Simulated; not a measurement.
# ZrCo3B2, PBE: a self-consistent calculation at fixed positions

Program: an electronic-structure code (development build), plane waves with its own PAW datasets. The cell is disordered. It was generated, and needn't be a real material.

## Input

Lengths are in Å, energies in eV and positions fractional. Keys for the starting density, mixing and convergence are left out.

```yaml
crystal:
  lattice:
    - [5.262468, -0.167537, -0.623973]
    - [0.062836, 3.306195, -0.068314]
    - [-0.171195, -0.693831, 4.039079]
  atoms:
    - { symbol: Zr, position: [0.318176, 0.454463, 0.432256] }
    - { symbol: Co, position: [0.805376, 0.614813, 0.567004] }
    - { symbol: Co, position: [0.993976, 0.203899, 0.902015] }
    - { symbol: Co, position: [0.430719, 0.045778, 0.902759] }
    - { symbol: B, position: [0.977509, 0.802308, 0.209845] }
    - { symbol: B, position: [0.677282, 0.533966, 0.063686] }
kpoints:
  mp_grid: { grid: [4, 6, 5], shift: [0.0, 0.0, 0.0] }
magnetization:
  spin_polarized: false
scf:
  occupations: { method: fermi_dirac }
  lower_state_search: "off"
hamiltonian:
  pseudopotentials: { kind: paw }
  xc: pbe
basis:
  ecutwfc: 420
```

## Result

- Free energy: -19872.7922 eV per cell, -3312.1320 eV per atom (its zero depends on the PAW datasets)
- Energy extrapolated to zero smearing: -19872.6952 eV per cell
- Valence electrons: 69
- k-points at the start of the run: 62
- Spin: not polarised

Electrons near each atom are the smooth valence density's integral over a sphere (radii in Å: Zr 1.40, Co 1.39, B 1.15). The spheres may overlap, only waves up to 11 Å⁻¹ are summed, and the values aren't ionic charges.

| Atom | Electrons |
|---|---|
| Zr 1 | 10.38 |
| Co 2 | 17.14 |
| Co 3 | 17.27 |
| Co 4 | 17.05 |
| B 5 | 3.02 |
| B 6 | 3.04 |

Long-wave Fourier components of the smooth valence density, as its integral over the cell times exp(-iG·r), in electrons:

| h k l | d, Å | Re | Im |
|---|---|---|---|
| 1 0 0 | 5.236 | 4.05 | 2.47 |
| 0 0 1 | 3.977 | 5.42 | 16.2 |
| 1 0 -1 | 3.437 | 3.09 | -11.1 |
| 0 1 0 | 3.244 | -0.74 | -7.72 |
| 1 0 1 | 2.952 | -4.55 | -6.45 |
| 1 -1 0 | 2.809 | 3.29 | -5.58 |
| 0 1 -1 | 2.793 | 18.4 | -25.0 |
| 1 1 0 | 2.709 | -17.2 | -13.5 |
| 2 0 0 | 2.618 | 7.33 | 20.4 |
| 1 1 -1 | 2.546 | -9.45 | -1.14 |
| 1 -1 1 | 2.391 | -7.60 | 5.01 |
| 2 0 -1 | 2.364 | 31.4 | -9.85 |
| 0 1 1 | 2.304 | 26.2 | -9.95 |
| 1 -1 -1 | 2.209 | -12.0 | 11.1 |

This state isn't known to be the ground state.
